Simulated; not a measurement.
# Cl12B4, r2SCAN: a self-consistent calculation at fixed positions

Program: an electronic-structure code (development build), plane waves with its own PAW datasets. The cell is a slab in vacuum. It was generated, and needn't be a real material.

## Input

Lengths are in Å, energies in eV and positions fractional. Keys for the starting density, mixing and convergence are left out.

```yaml
crystal:
  lattice:
    - [9.044471, 0.0, 0.0]
    - [2.05831, 5.722493, 0.0]
    - [0.0, 0.0, 19.137661]
  atoms:
    - { symbol: Cl, position: [0.090672, 0.233551, 0.083374] }
    - { symbol: Cl, position: [0.7301, 0.930378, 0.296867] }
    - { symbol: Cl, position: [0.655529, 0.308108, 0.052992] }
    - { symbol: Cl, position: [0.252682, 0.018041, 0.264294] }
    - { symbol: Cl, position: [0.951089, 0.83007, 0.178286] }
    - { symbol: Cl, position: [0.546589, 0.500457, 0.377773] }
    - { symbol: Cl, position: [0.372892, 0.376988, 0.203187] }
    - { symbol: Cl, position: [0.000933, 0.031135, 0.428555] }
    - { symbol: Cl, position: [0.232492, 0.591821, 0.014948] }
    - { symbol: Cl, position: [0.826869, 0.294316, 0.23215] }
    - { symbol: Cl, position: [0.553339, 0.799147, 0.111435] }
    - { symbol: Cl, position: [0.165563, 0.486554, 0.326793] }
    - { symbol: B, position: [0.233406, 0.324147, 0.009979] }
    - { symbol: B, position: [0.827556, 0.997204, 0.224879] }
    - { symbol: B, position: [0.656555, 0.586214, 0.045355] }
    - { symbol: B, position: [0.265027, 0.302496, 0.270195] }
kpoints:
  mp_grid: { grid: [2, 3, 1], shift: [0.0, 0.5, 0.0] }
magnetization:
  spin_polarized: false
scf:
  occupations: { method: fermi_dirac }
  lower_state_search: "off"
hamiltonian:
  pseudopotentials: { kind: paw }
  xc: r2scan
basis:
  ecutwfc: 500
```

## Result

- Free energy: -13632.4796 eV per cell, -852.0300 eV per atom (its zero depends on the PAW datasets)
- Energy extrapolated to zero smearing: -13632.1271 eV per cell
- Valence electrons: 96
- k-points at the start of the run: 4
- Spin: not polarised

Electrons near each atom are the smooth valence density's integral over a sphere (radii in Å: Cl 1.28, B 1.15). The spheres may overlap, only waves up to 11 Å⁻¹ are summed, and the values aren't ionic charges.

| Atom | Electrons |
|---|---|
| Cl 1 | 6.10 |
| Cl 2 | 6.33 |
| Cl 3 | 6.33 |
| Cl 4 | 6.33 |
| Cl 5 | 6.60 |
| Cl 6 | 5.91 |
| Cl 7 | 6.36 |
| Cl 8 | 5.91 |
| Cl 9 | 6.40 |
| Cl 10 | 6.31 |
| Cl 11 | 6.22 |
| Cl 12 | 6.48 |
| B 13 | 2.78 |
| B 14 | 3.92 |
| B 15 | 2.88 |
| B 16 | 3.74 |

Long-wave Fourier components of the smooth valence density, as its integral over the cell times exp(-iG·r), in electrons:

| h k l | d, Å | Re | Im |
|---|---|---|---|
| 0 0 1 | 19.138 | 18.8 | -64.5 |
| 0 0 2 | 9.569 | -11.5 | -7.56 |
| 1 0 0 | 8.511 | 3.55 | -3.84 |
| 1 0 1 | 7.776 | -4.32 | -5.30 |
| 1 0 -1 | 7.776 | -4.27 | 0.49 |
| 0 0 3 | 6.379 | 11.8 | -4.92 |
| 1 0 2 | 6.359 | 1.25 | -0.86 |
| 1 0 -2 | 6.359 | -5.70 | -3.93 |
| 1 1 0 | 5.731 | 8.57 | 6.30 |
| 0 1 0 | 5.723 | -3.66 | -9.99 |
| 1 1 1 | 5.490 | 1.19 | -2.29 |
| 1 1 -1 | 5.490 | -9.78 | 2.34 |
| 0 1 1 | 5.483 | -14.2 | -4.58 |
| 0 1 -1 | 5.483 | -0.82 | -0.27 |

This state isn't known to be the ground state.
